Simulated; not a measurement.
# OCH4, B3LYP5: a self-consistent calculation at fixed positions

Program: an electronic-structure code (development build), plane waves with its own PAW datasets. The system is an isolated atom, molecule or cluster in a periodic box.

## Input

Lengths are in Å, energies in eV and positions fractional. Keys for the starting density, mixing and convergence are left out.

```yaml
crystal:
  lattice:
    - [9.880053, 0.0, 0.0]
    - [0.0, 8.769801, 0.0]
    - [0.0, 0.0, 8.766592]
  atoms:
    - { symbol: O, position: [0.564028502, 0.596041221, 0.404106632] }
    - { symbol: C, position: [0.446042842, 0.527085625, 0.484693218] }
    - { symbol: H, position: [0.641435325, 0.527901806, 0.427880618] }
    - { symbol: H, position: [0.458480728, 0.403958779, 0.448166192] }
    - { symbol: H, position: [0.453918882, 0.546348541, 0.595893368] }
    - { symbol: H, position: [0.358564675, 0.575725572, 0.418315554] }
kpoints:
  mp_grid: { grid: [1, 1, 1], shift: [0, 0, 0] }
magnetization:
  spin_polarized: false
scf:
  occupations: { method: gaussian, width: 0.0388 }
hamiltonian:
  pseudopotentials: { kind: paw }
  xc: b3lyp5
basis:
  ecutwfc: 420
```

## Result

- Free energy: -883.5761 eV per cell, -147.2627 eV per atom (its zero depends on the PAW datasets)
- Valence electrons: 14
- k-points at the start of the run: 1
- Spin: not polarised

Electrons near each atom are the smooth valence density's integral over a sphere (radii in Å: O 0.95, C 1.06, H 0.66). The spheres may overlap, only waves up to 11 Å⁻¹ are summed, and the values aren't ionic charges.

| Atom | Electrons |
|---|---|
| O 1 | 5.89 |
| C 2 | 4.62 |
| H 3 | 1.00 |
| H 4 | 0.84 |
| H 5 | 1.02 |
| H 6 | 0.84 |

Long-wave Fourier components of the smooth valence density, as its integral over the cell times exp(-iG·r), in electrons:

| h k l | d, Å | Re | Im |
|---|---|---|---|
| 1 0 0 | 9.880 | -12.1 | 0.53 |
| 0 1 0 | 8.770 | -11.8 | 4.41 |
| 0 0 1 | 8.767 | -11.8 | -4.38 |
| 1 1 0 | 6.559 | 9.15 | -3.98 |
| 1 -1 0 | 6.559 | 11.2 | 3.53 |
| 1 0 1 | 6.557 | 11.4 | 3.50 |
| 1 0 -1 | 6.557 | 8.95 | -3.88 |
| 0 1 1 | 6.200 | 11.9 | -0.03 |
| 0 1 -1 | 6.200 | 8.08 | -7.02 |
| 1 1 1 | 5.252 | -10.4 | 0.74 |
| 1 1 -1 | 5.252 | -5.24 | 5.20 |
| 1 -1 1 | 5.252 | -8.72 | -6.65 |
| 1 -1 -1 | 5.252 | -10.1 | 0.61 |
| 2 0 0 | 4.940 | 7.48 | -1.01 |

This state isn't known to be the ground state.
